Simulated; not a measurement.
# La2Ni2O6, a composed functional: a self-consistent calculation at fixed positions

Program: an electronic-structure code (development build), plane waves with its own PAW datasets. The cell matches entry 1000307 of the Crystallography Open Database, at 1.042 times its volume per atom.

## Input

Lengths are in Å, energies in eV and positions fractional. Keys for the starting density, mixing and convergence are left out.

```yaml
crystal:
  lattice:
    - [2.76429476, 1.59596648, 4.42712945]
    - [-2.76429476, 1.59596648, 4.42712945]
    - [0.0, -3.19193296, 4.42712945]
  atoms:
    - { symbol: La, position: [0.25, 0.25, 0.25] }
    - { symbol: La, position: [0.75, 0.75, 0.75] }
    - { symbol: Ni, position: [0.0, 0.0, 0.0] }
    - { symbol: Ni, position: [0.5, 0.5, 0.5] }
    - { symbol: O, position: [0.7968, 0.7032, 0.25] }
    - { symbol: O, position: [0.25, 0.7968, 0.7032] }
    - { symbol: O, position: [0.7032, 0.25, 0.7968] }
    - { symbol: O, position: [0.2032, 0.2968, 0.75] }
    - { symbol: O, position: [0.75, 0.2032, 0.2968] }
    - { symbol: O, position: [0.2968, 0.75, 0.2032] }
kpoints:
  mp_grid: { grid: [4, 4, 4], shift: [0.5, 0.5, 0.5] }
magnetization:
  spin_polarized: false
scf:
  occupations: { method: fermi_dirac }
  lower_state_search: "off"
hamiltonian:
  pseudopotentials: { kind: paw }
  xc: { exchange: r2scan, correlation: pbesol }
basis:
  ecutwfc: 500
```

## Result

- Free energy: -27678.2151 eV per cell, -2767.8215 eV per atom (its zero depends on the PAW datasets)
- Energy extrapolated to zero smearing: -27678.1648 eV per cell
- Valence electrons: 94
- k-points at the start of the run: 10
- Spin: not polarised

Electrons near each atom are the smooth valence density's integral over a sphere (radii in Å: La 1.40, Ni 1.38, O 0.95). The spheres may overlap, only waves up to 11 Å⁻¹ are summed, and the values aren't ionic charges.

| Atom | Electrons |
|---|---|
| La 1 | 8.05 |
| La 2 | 8.05 |
| Ni 3 | 18.33 |
| Ni 4 | 18.33 |
| O 5 | 5.71 |
| O 6 | 5.71 |
| O 7 | 5.71 |
| O 8 | 5.71 |
| O 9 | 5.71 |
| O 10 | 5.71 |

Long-wave Fourier components of the smooth valence density, as its integral over the cell times exp(-iG·r), in electrons:

| h k l | d, Å | Re | Im |
|---|---|---|---|
| 1 0 1 | 3.884 | 27.6 | 0.00 |
| 0 1 1 | 3.884 | 27.6 | 0.00 |
| 1 1 0 | 3.884 | 27.6 | 0.00 |
| 1 0 -1 | 2.764 | 23.3 | 0.00 |
| 0 1 -1 | 2.764 | 23.3 | 0.00 |
| 1 -1 0 | 2.764 | 23.3 | 0.00 |
| 1 1 2 | 2.728 | 24.5 | 0.00 |
| 1 2 1 | 2.728 | 24.5 | 0.00 |
| 2 1 1 | 2.728 | 24.5 | 0.00 |
| 1 0 2 | 2.345 | -8.43 | 0.00 |
| 0 1 2 | 2.345 | 8.43 | 0.00 |
| 0 2 1 | 2.345 | -8.43 | 0.00 |
| 2 0 1 | 2.345 | 8.43 | 0.00 |
| 1 2 0 | 2.345 | 8.43 | 0.00 |

This state isn't known to be the ground state.
